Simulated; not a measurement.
# S4Ag4Cu4, r2SCAN +U: a self-consistent calculation at fixed positions

Program: an electronic-structure code (development build), plane waves with its own PAW datasets. The cell matches entry 8103391 of the Crystallography Open Database, at 0.961 times its volume per atom.

## Input

Lengths are in Å, energies in eV and positions fractional. Keys for the starting density, mixing and convergence are left out.

```yaml
crystal:
  lattice:
    - [4.00683146, 6.57278265, 0.0]
    - [2.00341573, -3.28639132, 0.0]
    - [0.0, 0.0, -7.88536537]
  atoms:
    - { symbol: S, position: [0.4, 0.2, 0.75] }
    - { symbol: S, position: [0.9, 0.2, 0.75] }
    - { symbol: S, position: [0.1, 0.8, 0.25] }
    - { symbol: S, position: [0.6, 0.8, 0.25] }
    - { symbol: Ag, position: [0.0, 0.0, 0.0] }
    - { symbol: Ag, position: [0.5, 0.0, 0.0] }
    - { symbol: Ag, position: [0.0, 0.0, 0.5] }
    - { symbol: Ag, position: [0.5, 0.0, 0.5] }
    - { symbol: Cu, position: [0.23, 0.54, 0.75] }
    - { symbol: Cu, position: [0.73, 0.54, 0.75] }
    - { symbol: Cu, position: [0.27, 0.46, 0.25] }
    - { symbol: Cu, position: [0.77, 0.46, 0.25] }
kpoints:
  mp_grid: { grid: [3, 5, 3], shift: [0.5, 0.0, 0.5] }
magnetization:
  spin_polarized: true
scf:
  occupations: { method: fermi_dirac }
hamiltonian:
  pseudopotentials: { kind: paw }
  xc: r2scan
  hubbard:
    projectors: all-electron-ortho-atomic
    sites: [{ species: Cu, l: d, u_eff: 4.13 }]
total_charge: 1
basis:
  ecutwfc: 500
```

## Result

- Free energy: -60575.6395 eV per cell, -5047.9700 eV per atom (its zero depends on the PAW datasets)
- Energy extrapolated to zero smearing: -60575.5938 eV per cell
- Valence electrons: 175
- k-points at the start of the run: 16
- Spin: collinear, with every site's spin moment under 0.01 μB

Electrons near each atom are the smooth valence density's integral over a sphere (radii in Å: S 1.32, Ag 1.40, Cu 1.40). The spheres may overlap, only waves up to 11 Å⁻¹ are summed, and the values aren't ionic charges.

| Atom | Electrons |
|---|---|
| S 1 | 5.56 |
| S 2 | 5.56 |
| S 3 | 5.56 |
| S 4 | 5.56 |
| Ag 5 | 18.08 |
| Ag 6 | 18.08 |
| Ag 7 | 18.08 |
| Ag 8 | 18.08 |
| Cu 9 | 18.75 |
| Cu 10 | 18.75 |
| Cu 11 | 18.75 |
| Cu 12 | 18.75 |

Long-wave Fourier components of the smooth valence density, as its integral over the cell times exp(-iG·r), in electrons:

| h k l | d, Å | Re | Im |
|---|---|---|---|
| 0 0 2 | 3.943 | -20.2 | 0.00 |
| 2 0 0 | 3.421 | -0.69 | 0.00 |
| 0 1 0 | 3.421 | -0.69 | 0.00 |
| 2 -1 0 | 3.286 | 97.1 | 0.00 |
| 2 0 1 | 3.139 | 4.17 | 0.00 |
| 2 0 -1 | 3.139 | -4.17 | 0.00 |
| 0 1 1 | 3.139 | -4.17 | 0.00 |
| 0 1 -1 | 3.139 | 4.17 | 0.00 |
| 2 -1 1 | 3.034 | -34.4 | 0.00 |
| 2 -1 -1 | 3.034 | 34.4 | 0.00 |
| 2 0 2 | 2.584 | 95.0 | 0.00 |
| 2 0 -2 | 2.584 | 95.0 | 0.00 |
| 0 1 2 | 2.584 | 95.0 | 0.00 |
| 0 1 -2 | 2.584 | 95.0 | 0.00 |

This state isn't known to be the ground state.
